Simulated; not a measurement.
# SrRhF6, a composed functional: a self-consistent calculation at fixed positions

Program: an electronic-structure code (development build), plane waves with its own PAW datasets. The cell is a known structure type with other elements put in, at an estimated volume. It was generated, and needn't be a real material.

## Input

Lengths are in Å, energies in eV and positions fractional. Keys for the starting density, mixing and convergence are left out.

```yaml
crystal:
  lattice:
    - [3.55880994, 2.05468179, 2.23235053]
    - [-3.55880994, 2.05468179, 2.23235053]
    - [0.0, -4.10936459, 2.23235053]
  atoms:
    - { symbol: Sr, position: [0.5, 0.5, 0.5] }
    - { symbol: Rh, position: [0.0, 0.0, 0.0] }
    - { symbol: F, position: [0.276, 0.916, 0.276] }
    - { symbol: F, position: [0.276, 0.276, 0.916] }
    - { symbol: F, position: [0.916, 0.276, 0.276] }
    - { symbol: F, position: [0.724, 0.084, 0.724] }
    - { symbol: F, position: [0.084, 0.724, 0.724] }
    - { symbol: F, position: [0.724, 0.724, 0.084] }
kpoints:
  mp_grid: { grid: [4, 4, 4], shift: [0.5, 0.5, 0.5] }
magnetization:
  spin_polarized: false
scf:
  occupations: { method: gaussian, width: 0.2873 }
  lower_state_search: "off"
hamiltonian:
  pseudopotentials: { kind: paw }
  xc: { exchange: { pbe: 0.34, slater: 0.66 }, correlation: lyp }
basis:
  ecutwfc: 420
```

## Result

- Free energy: -14498.0293 eV per cell, -1812.2537 eV per atom (its zero depends on the PAW datasets)
- Energy extrapolated to zero smearing: -14497.9028 eV per cell
- Valence electrons: 69
- k-points at the start of the run: 10
- Spin: not polarised

Electrons near each atom are the smooth valence density's integral over a sphere (radii in Å: Sr 1.40, Rh 1.40, F 0.96). The spheres may overlap, only waves up to 11 Å⁻¹ are summed, and the values aren't ionic charges.

| Atom | Electrons |
|---|---|
| Sr 1 | 7.94 |
| Rh 2 | 18.37 |
| F 3 | 6.76 |
| F 4 | 6.76 |
| F 5 | 6.76 |
| F 6 | 6.76 |
| F 7 | 6.76 |
| F 8 | 6.76 |

Long-wave Fourier components of the smooth valence density, as its integral over the cell times exp(-iG·r), in electrons:

| h k l | d, Å | Re | Im |
|---|---|---|---|
| 0 0 1 | 4.535 | 13.4 | 0.00 |
| 0 1 0 | 4.535 | 13.4 | 0.00 |
| 1 0 0 | 4.535 | 13.4 | 0.00 |
| 0 1 -1 | 3.559 | 14.0 | 0.00 |
| 1 0 -1 | 3.559 | 14.0 | 0.00 |
| 1 -1 0 | 3.559 | 14.0 | 0.00 |
| 0 1 1 | 2.942 | 12.2 | 0.00 |
| 1 0 1 | 2.942 | 12.2 | 0.00 |
| 1 1 0 | 2.942 | 12.2 | 0.00 |
| 1 1 -1 | 2.800 | 16.8 | 0.00 |
| 1 -1 1 | 2.800 | 16.8 | 0.00 |
| 1 -1 -1 | 2.800 | 16.8 | 0.00 |
| 0 0 2 | 2.268 | -1.60 | 0.00 |
| 0 2 0 | 2.268 | -1.60 | 0.00 |

This state isn't known to be the ground state.
